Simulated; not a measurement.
# Nb5Ru4F4, a composed functional: a self-consistent calculation at fixed positions

Program: an electronic-structure code (development build), plane waves with its own PAW datasets. The cell is a known structure type with other elements put in, then strained and with its atoms displaced. It was generated, and needn't be a real material.

## Input

Lengths are in Å, energies in eV and positions fractional. Keys for the starting density, mixing and convergence are left out.

```yaml
crystal:
  lattice:
    - [-0.004854, -0.013015, 3.486263]
    - [5.153532, -5.178611, 1.754694]
    - [4.994767, 5.014992, -1.768448]
  atoms:
    - { symbol: Nb, position: [0.002389, 0.990013, 0.980512] }
    - { symbol: Nb, position: [0.363169, 0.944918, 0.67334] }
    - { symbol: Nb, position: [0.283101, 0.325544, 0.929964] }
    - { symbol: Nb, position: [0.631721, 0.095806, 0.294577] }
    - { symbol: Nb, position: [0.689972, 0.675023, 0.067543] }
    - { symbol: Ru, position: [0.129289, 0.315101, 0.53297] }
    - { symbol: Ru, position: [0.419426, 0.474624, 0.306171] }
    - { symbol: Ru, position: [0.844577, 0.71737, 0.483048] }
    - { symbol: Ru, position: [0.626286, 0.520484, 0.71327] }
    - { symbol: F, position: [0.215908, 0.818624, 0.276588] }
    - { symbol: F, position: [0.070623, 0.695434, 0.814165] }
    - { symbol: F, position: [0.798684, 0.182023, 0.701769] }
    - { symbol: F, position: [0.933896, 0.310421, 0.179076] }
kpoints:
  mp_grid: { grid: [6, 3, 3], shift: [0.5, 0.0, 0.5] }
magnetization:
  spin_polarized: false
scf:
  occupations: { method: fermi_dirac }
  lower_state_search: "off"
hamiltonian:
  pseudopotentials: { kind: paw }
  xc:
    exchange: { pbe: { weight: 1.0, kappa: 0.818, mu: 0.1951 } }
    correlation: lda
basis:
  ecutwfc: 420
```

## Result

- Free energy: -49801.7790 eV per cell, -3830.9061 eV per atom (its zero depends on the PAW datasets)
- Energy extrapolated to zero smearing: -49801.5489 eV per cell
- Valence electrons: 157
- k-points at the start of the run: 27
- Spin: not polarised

Electrons near each atom are the smooth valence density's integral over a sphere (radii in Å: Nb 1.40, Ru 1.40, F 0.96). The spheres may overlap, only waves up to 11 Å⁻¹ are summed, and the values aren't ionic charges.

| Atom | Electrons |
|---|---|
| Nb 1 | 11.48 |
| Nb 2 | 11.34 |
| Nb 3 | 11.35 |
| Nb 4 | 11.26 |
| Nb 5 | 11.28 |
| Ru 6 | 15.28 |
| Ru 7 | 15.27 |
| Ru 8 | 15.16 |
| Ru 9 | 15.33 |
| F 10 | 6.71 |
| F 11 | 6.75 |
| F 12 | 6.75 |
| F 13 | 6.74 |

Long-wave Fourier components of the smooth valence density, as its integral over the cell times exp(-iG·r), in electrons:

| h k l | d, Å | Re | Im |
|---|---|---|---|
| 0 1 0 | 7.303 | -15.6 | -1.33 |
| 0 0 1 | 7.072 | -11.0 | 2.57 |
| 0 1 -1 | 5.088 | 7.82 | 0.26 |
| 0 1 1 | 5.072 | 6.91 | 0.88 |
| 0 2 0 | 3.651 | -4.70 | 3.48 |
| 0 0 2 | 3.536 | -8.12 | -1.73 |
| 1 1 -1 | 3.306 | -0.57 | 2.96 |
| 1 0 -1 | 3.300 | 1.99 | -5.81 |
| 1 1 0 | 3.294 | -0.39 | -2.16 |
| 1 0 0 | 3.291 | 2.64 | 2.54 |
| 0 2 -1 | 3.249 | 2.87 | -5.65 |
| 0 2 1 | 3.240 | 7.68 | 0.83 |
| 0 1 -2 | 3.186 | 6.08 | 4.90 |
| 0 1 2 | 3.178 | 0.89 | 1.06 |

This state isn't known to be the ground state.
